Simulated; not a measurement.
# K4PBr2, PBE: a self-consistent calculation at fixed positions

Program: an electronic-structure code (development build), plane waves with its own PAW datasets. The cell is a known structure type with other elements put in, at an estimated volume. It was generated, and needn't be a real material.

## Input

Lengths are in Å, energies in eV and positions fractional. Keys for the starting density, mixing and convergence are left out.

```yaml
crystal:
  lattice:
    - [0.0, 5.243234, 0.0]
    - [5.243234, 0.0, 0.0]
    - [2.621617, 2.621617, -8.421277]
  atoms:
    - { symbol: K, position: [0.5, 0.0, 0.0] }
    - { symbol: K, position: [0.0, 0.5, 0.0] }
    - { symbol: K, position: [0.1553, 0.1553, 0.6894] }
    - { symbol: K, position: [0.8447, 0.8447, 0.3106] }
    - { symbol: P, position: [0.0, 0.0, 0.0] }
    - { symbol: Br, position: [0.3539, 0.3539, 0.2922] }
    - { symbol: Br, position: [0.6461, 0.6461, 0.7078] }
kpoints:
  mp_grid: { grid: [4, 4, 2], shift: [0.5, 0.5, 0.0] }
magnetization:
  spin_polarized: false
scf:
  occupations: { method: fermi_dirac, width: 0.0644 }
  lower_state_search: "off"
hamiltonian:
  pseudopotentials: { kind: paw }
  xc: pbe
basis:
  ecutwfc: 420
```

## Result

- Free energy: -12477.2288 eV per cell, -1782.4613 eV per atom (its zero depends on the PAW datasets)
- Energy extrapolated to zero smearing: -12477.1985 eV per cell
- Valence electrons: 55
- k-points at the start of the run: 12
- Spin: not polarised

Electrons near each atom are the smooth valence density's integral over a sphere (radii in Å: K 1.40, P 1.39, Br 1.40). The spheres may overlap, only waves up to 11 Å⁻¹ are summed, and the values aren't ionic charges.

| Atom | Electrons |
|---|---|
| K 1 | 8.02 |
| K 2 | 8.02 |
| K 3 | 7.92 |
| K 4 | 7.92 |
| P 5 | 4.68 |
| Br 6 | 6.07 |
| Br 7 | 6.07 |

Long-wave Fourier components of the smooth valence density, as its integral over the cell times exp(-iG·r), in electrons:

| h k l | d, Å | Re | Im |
|---|---|---|---|
| 0 0 1 | 8.421 | 11.6 | 0.00 |
| 0 1 0 | 5.006 | 5.30 | 0.00 |
| 0 1 1 | 5.006 | 5.30 | 0.00 |
| 1 0 0 | 5.006 | 5.30 | 0.00 |
| 1 0 1 | 5.006 | 5.30 | 0.00 |
| 0 0 2 | 4.211 | -1.05 | 0.00 |
| 0 1 2 | 3.832 | -1.14 | 0.00 |
| 0 1 -1 | 3.832 | -1.14 | 0.00 |
| 1 0 2 | 3.832 | -1.14 | 0.00 |
| 1 0 -1 | 3.832 | -1.14 | 0.00 |
| 1 1 1 | 3.708 | 11.0 | 0.00 |
| 1 -1 0 | 3.708 | 11.0 | 0.00 |
| 1 1 0 | 3.393 | -14.8 | 0.00 |
| 1 1 2 | 3.393 | -14.8 | 0.00 |

This state isn't known to be the ground state.
